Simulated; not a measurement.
# YCl6, r2SCAN: a self-consistent calculation at fixed positions

Program: an electronic-structure code (development build), plane waves with its own PAW datasets. The system is an isolated atom, molecule or cluster in a periodic box.

## Input

Lengths are in Å, energies in eV and positions fractional. Keys for the starting density, mixing and convergence are left out.

```yaml
crystal:
  lattice:
    - [13.196947, 0.0, 0.0]
    - [0.0, 13.196947, 0.0]
    - [0.0, 0.0, 13.196947]
  atoms:
    - { symbol: "Y", position: [0.5, 0.5, 0.5] }
    - { symbol: Cl, position: [0.720414642, 0.5, 0.5] }
    - { symbol: Cl, position: [0.5, 0.720414642, 0.5] }
    - { symbol: Cl, position: [0.279585358, 0.5, 0.5] }
    - { symbol: Cl, position: [0.5, 0.279585358, 0.5] }
    - { symbol: Cl, position: [0.5, 0.5, 0.720414642] }
    - { symbol: Cl, position: [0.5, 0.5, 0.279585358] }
kpoints:
  mp_grid: { grid: [1, 1, 1], shift: [0.0, 0.0, 0.0] }
magnetization:
  spin_polarized: false
scf:
  occupations: { method: fermi_dirac }
  lower_state_search: "off"
hamiltonian:
  pseudopotentials: { kind: paw }
  xc: r2scan
basis:
  ecutwfc: 500
```

## Result

- Free energy: -10365.7092 eV per cell, -1480.8156 eV per atom (its zero depends on the PAW datasets)
- Energy extrapolated to zero smearing: -10365.3441 eV per cell
- Valence electrons: 53
- k-points at the start of the run: 1
- Spin: not polarised

Electrons near each atom are the smooth valence density's integral over a sphere (radii in Å: Y 1.40, Cl 1.28). The spheres may overlap, only waves up to 11 Å⁻¹ are summed, and the values aren't ionic charges.

| Atom | Electrons |
|---|---|
| Y 1 | 8.45 |
| Cl 2 | 5.99 |
| Cl 3 | 5.99 |
| Cl 4 | 5.99 |
| Cl 5 | 5.99 |
| Cl 6 | 5.99 |
| Cl 7 | 5.99 |

Long-wave Fourier components of the smooth valence density, as its integral over the cell times exp(-iG·r), in electrons:

| h k l | d, Å | Re | Im |
|---|---|---|---|
| 0 0 1 | 13.197 | -39.8 | 0.00 |
| 0 1 0 | 13.197 | -39.8 | 0.00 |
| 1 0 0 | 13.197 | -39.8 | 0.00 |
| 0 1 1 | 9.332 | 27.5 | 0.00 |
| 0 1 -1 | 9.332 | 27.5 | 0.00 |
| 1 0 1 | 9.332 | 27.5 | 0.00 |
| 1 0 -1 | 9.332 | 27.5 | 0.00 |
| 1 1 0 | 9.332 | 27.5 | 0.00 |
| 1 -1 0 | 9.332 | 27.5 | 0.00 |
| 1 1 1 | 7.619 | -16.1 | 0.00 |
| 1 1 -1 | 7.619 | -16.1 | 0.00 |
| 1 -1 1 | 7.619 | -16.1 | 0.00 |
| 1 -1 -1 | 7.619 | -16.1 | 0.00 |
| 0 0 2 | 6.598 | 21.6 | 0.00 |

This state isn't known to be the ground state.
